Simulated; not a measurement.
# Be6P8, r2SCAN: a self-consistent calculation at fixed positions

Program: an electronic-structure code (development build), plane waves with its own PAW datasets. The cell is a known structure type with other elements put in, then strained and with its atoms displaced. It was generated, and needn't be a real material.

## Input

Lengths are in Å, energies in eV and positions fractional. Keys for the starting density, mixing and convergence are left out.

```yaml
crystal:
  lattice:
    - [-5.495743, -0.035872, 2.217299]
    - [0.113594, -0.01563, 4.712742]
    - [0.090915, 6.867002, 2.333102]
  atoms:
    - { symbol: Be, position: [0.523231, 0.168621, 0.16466] }
    - { symbol: Be, position: [0.493773, 0.807952, 0.83873] }
    - { symbol: Be, position: [0.97993, 0.91802, 0.666125] }
    - { symbol: Be, position: [0.001403, 0.594949, 0.3258] }
    - { symbol: P, position: [0.865872, 0.820033, 0.005184] }
    - { symbol: P, position: [0.167112, 0.691301, 0.991751] }
    - { symbol: P, position: [0.671911, 0.917048, 0.509107] }
    - { symbol: P, position: [0.326256, 0.095241, 0.487989] }
    - { symbol: P, position: [0.316993, 0.395391, 0.857859] }
    - { symbol: P, position: [0.675961, 0.607158, 0.165961] }
    - { symbol: P, position: [0.179239, 0.994984, 0.358797] }
    - { symbol: P, position: [0.833267, 0.492437, 0.659013] }
    - { symbol: Be, position: [0.98637, 0.26885, 0.994015] }
    - { symbol: Be, position: [0.504098, 0.479269, 0.499829] }
kpoints:
  mp_grid: { grid: [3, 4, 3], shift: [0.0, 0.0, 0.0] }
magnetization:
  spin_polarized: false
scf:
  occupations: { method: fermi_dirac }
  lower_state_search: "off"
hamiltonian:
  pseudopotentials: { kind: paw }
  xc: r2scan
basis:
  ecutwfc: 500
```

## Result

- Free energy: -6613.7476 eV per cell, -472.4105 eV per atom (its zero depends on the PAW datasets)
- Energy extrapolated to zero smearing: -6613.6781 eV per cell
- Valence electrons: 52
- k-points at the start of the run: 19
- Spin: not polarised

Electrons near each atom are the smooth valence density's integral over a sphere (radii in Å: Be 1.31, P 1.39). The spheres may overlap, only waves up to 11 Å⁻¹ are summed, and the values aren't ionic charges.

| Atom | Electrons |
|---|---|
| Be 1 | 1.68 |
| Be 2 | 1.71 |
| Be 3 | 1.84 |
| Be 4 | 1.79 |
| P 5 | 6.25 |
| P 6 | 6.19 |
| P 7 | 5.72 |
| P 8 | 6.17 |
| P 9 | 5.13 |
| P 10 | 5.19 |
| P 11 | 5.55 |
| P 12 | 5.10 |
| Be 13 | 1.78 |
| Be 14 | 1.68 |

Long-wave Fourier components of the smooth valence density, as its integral over the cell times exp(-iG·r), in electrons:

| h k l | d, Å | Re | Im |
|---|---|---|---|
| 0 0 1 | 6.874 | -0.03 | -0.07 |
| 1 0 0 | 5.547 | 1.15 | -0.25 |
| 1 0 -1 | 4.339 | 3.25 | -0.91 |
| 1 0 1 | 4.296 | 3.30 | 0.15 |
| 0 1 0 | 4.205 | 0.38 | 5.23 |
| 0 1 1 | 4.199 | -4.97 | 0.79 |
| 1 1 0 | 4.081 | -5.32 | 0.19 |
| 1 1 1 | 4.057 | 0.33 | 5.91 |
| 0 0 2 | 3.437 | 6.32 | 0.68 |
| 0 1 -1 | 3.183 | -5.86 | 5.59 |
| 0 1 2 | 3.175 | 5.89 | 4.99 |
| 1 1 -1 | 3.136 | 4.97 | 5.22 |
| 1 1 2 | 3.104 | -3.81 | 5.25 |
| 1 0 -2 | 2.935 | -6.18 | -0.95 |

This state isn't known to be the ground state.
